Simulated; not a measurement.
# Pb2Ti2O6, PBE +U: a self-consistent calculation at fixed positions

Program: an electronic-structure code (development build), plane waves with its own PAW datasets. The cell matches entry 2107526 of the Crystallography Open Database, at 1.019 times its volume per atom.

## Input

Lengths are in Å, energies in eV and positions fractional. Keys for the starting density, mixing and convergence are left out.

```yaml
crystal:
  lattice:
    - [3.96839555, 3.96839555, 0.0]
    - [0.0, 3.96839555, 4.06560539]
    - [3.96839555, 0.0, 4.06560539]
  atoms:
    - { symbol: Pb, position: [0.0, 0.0, 0.0] }
    - { symbol: Pb, position: [0.5, 0.5, 0.5] }
    - { symbol: Ti, position: [0.2375, 0.2625, 0.2625] }
    - { symbol: Ti, position: [0.7375, 0.7625, 0.7625] }
    - { symbol: O, position: [0.464, 0.036, 0.036] }
    - { symbol: O, position: [0.964, 0.536, 0.536] }
    - { symbol: O, position: [0.464, 0.536, 0.036] }
    - { symbol: O, position: [0.964, 0.036, 0.536] }
    - { symbol: O, position: [0.464, 0.036, 0.536] }
    - { symbol: O, position: [0.964, 0.536, 0.036] }
kpoints:
  mp_grid: { grid: [4, 4, 4], shift: [0.0, 0.0, 0.0] }
magnetization:
  spin_polarized: true
scf:
  occupations: { method: methfessel_paxton, width: 0.0237 }
hamiltonian:
  pseudopotentials: { kind: paw }
  xc: pbe
  hubbard:
    projectors: all-electron-ortho-atomic
    sites: [{ species: Ti, l: d, u: 7.42, j: 0.83 }]
basis:
  ecutwfc: 420
```

## Result

- Free energy: -32213.8605 eV per cell, -3221.3861 eV per atom (its zero depends on the PAW datasets)
- Energy extrapolated to zero smearing: -32213.8605 eV per cell
- Valence electrons: 88
- k-points at the start of the run: 13
- Spin: collinear, with every site's spin moment under 0.01 μB

Electrons near each atom are the smooth valence density's integral over a sphere (radii in Å: Pb 1.40, Ti 1.40, O 0.95). The spheres may overlap, only waves up to 11 Å⁻¹ are summed, and the values aren't ionic charges.

| Atom | Electrons |
|---|---|
| Pb 1 | 11.79 |
| Pb 2 | 11.79 |
| Ti 3 | 11.64 |
| Ti 4 | 11.64 |
| O 5 | 5.71 |
| O 6 | 5.71 |
| O 7 | 5.72 |
| O 8 | 5.72 |
| O 9 | 5.72 |
| O 10 | 5.72 |

Long-wave Fourier components of the smooth valence density, as its integral over the cell times exp(-iG·r), in electrons:

| h k l | d, Å | Re | Im |
|---|---|---|---|
| 0 1 1 | 4.066 | -7.26 | 7.14 |
| 1 0 1 | 3.968 | -8.48 | 0.00 |
| 1 1 0 | 3.968 | -8.48 | 0.00 |
| 1 0 -1 | 2.840 | 19.5 | -1.72 |
| 1 1 2 | 2.840 | 19.5 | 1.72 |
| 1 2 1 | 2.840 | 19.5 | 1.72 |
| 1 -1 0 | 2.840 | 19.5 | -1.72 |
| 0 1 -1 | 2.806 | 18.5 | 0.00 |
| 2 1 1 | 2.806 | 18.5 | 0.00 |
| 0 0 2 | 2.309 | 19.4 | -7.89 |
| 0 2 0 | 2.309 | 19.4 | -7.89 |
| 2 0 0 | 2.309 | 19.4 | 7.89 |
| 2 2 2 | 2.309 | 19.4 | -7.89 |
| 0 2 2 | 2.033 | 29.5 | -17.8 |

This state isn't known to be the ground state.
